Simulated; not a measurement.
# ErRu3B2, PBEsol: a self-consistent calculation at fixed positions

Program: an electronic-structure code (development build), plane waves with its own PAW datasets. The cell is a known structure type with other elements put in, at an estimated volume. It was generated, and needn't be a real material.

## Input

Lengths are in Å, energies in eV and positions fractional. Keys for the starting density, mixing and convergence are left out.

```yaml
crystal:
  lattice:
    - [5.480092, 0.0, 0.0]
    - [-2.740046, 4.745904, 0.0]
    - [0.0, 0.0, 2.962212]
  atoms:
    - { symbol: Er, position: [0.0, 0.0, 0.0], spin: 3, spin_axis: [0.0, 0.0, 1.0] }
    - { symbol: Ru, position: [0.5, 0.0, 0.5], spin: -2, spin_axis: [0.0, 0.0, 1.0] }
    - { symbol: Ru, position: [0.5, 0.5, 0.5], spin: 2, spin_axis: [0.0, 0.0, 1.0] }
    - { symbol: Ru, position: [0.0, 0.5, 0.5], spin: -2, spin_axis: [0.0, 0.0, 1.0] }
    - { symbol: B, position: [0.3333, 0.6667, 0.0] }
    - { symbol: B, position: [0.6666, 0.3333, 0.0] }
kpoints:
  mp_grid: { grid: [4, 4, 6], shift: [0.0, 0.0, 0.0] }
magnetization:
  noncollinear: true
  spin_orbit: false
scf:
  occupations: { method: fermi_dirac, width: 0.0921 }
hamiltonian:
  pseudopotentials: { kind: paw }
  xc: pbesol
basis:
  ecutwfc: 420
```

## Result

- Free energy: -29730.8582 eV per cell, -4955.1430 eV per atom (its zero depends on the PAW datasets)
- Energy extrapolated to zero smearing: -29730.7292 eV per cell
- Valence electrons: 76
- k-points at the start of the run: 40
- Spin: spinor wavefunctions
- Total spin moment of the cell: about (0.0, 0.0, 2.7) μB

Electrons near each atom are the smooth valence density's integral over a sphere (radii in Å: Er 1.40, Ru 1.40, B 1.15). The spheres may overlap, only waves up to 11 Å⁻¹ are summed, and the values aren't ionic charges. The spin moments are the program's own, under a smooth weight round each atom that overlaps its neighbours', so an atom can show some of a neighbour's spin and they needn't add up to the total.

| Atom | Electrons | Spin moment (x, y, z), μB |
|---|---|---|
| Er 1 | 20.06 | 0.00, 0.00, 2.54 |
| Ru 2 | 15.57 | 0.00, 0.00, 0.04 |
| Ru 3 | 15.57 | 0.00, 0.00, 0.04 |
| Ru 4 | 15.57 | 0.00, 0.00, 0.04 |
| B 5 | 3.24 | 0.00, 0.00, 0.00 |
| B 6 | 3.24 | 0.00, 0.00, 0.00 |

Long-wave Fourier components of the smooth valence density, as its integral over the cell times exp(-iG·r), in electrons:

| h k l | d, Å | Re | Im |
|---|---|---|---|
| 0 1 0 | 4.746 | 3.03 | 0.00 |
| 1 0 0 | 4.746 | 3.03 | 0.00 |
| 1 -1 0 | 4.746 | 3.03 | 0.00 |
| 0 0 1 | 2.962 | -11.5 | 0.00 |
| 1 1 0 | 2.740 | 6.94 | 0.00 |
| 1 -2 0 | 2.740 | 6.94 | 0.00 |
| 2 -1 0 | 2.740 | 6.94 | 0.00 |
| 0 1 1 | 2.513 | 19.7 | 0.00 |
| 0 1 -1 | 2.513 | 19.7 | 0.00 |
| 1 0 1 | 2.513 | 19.7 | 0.00 |
| 1 0 -1 | 2.513 | 19.7 | 0.00 |
| 1 -1 1 | 2.513 | 19.7 | 0.00 |
| 1 -1 -1 | 2.513 | 19.7 | 0.00 |
| 0 2 0 | 2.373 | 33.4 | 0.00 |

A later search on this cell and these settings reached a state 9.5 meV per atom lower, so the state above isn't the ground state. An open f shell has many self-consistent states, and a run often ends in a higher one.
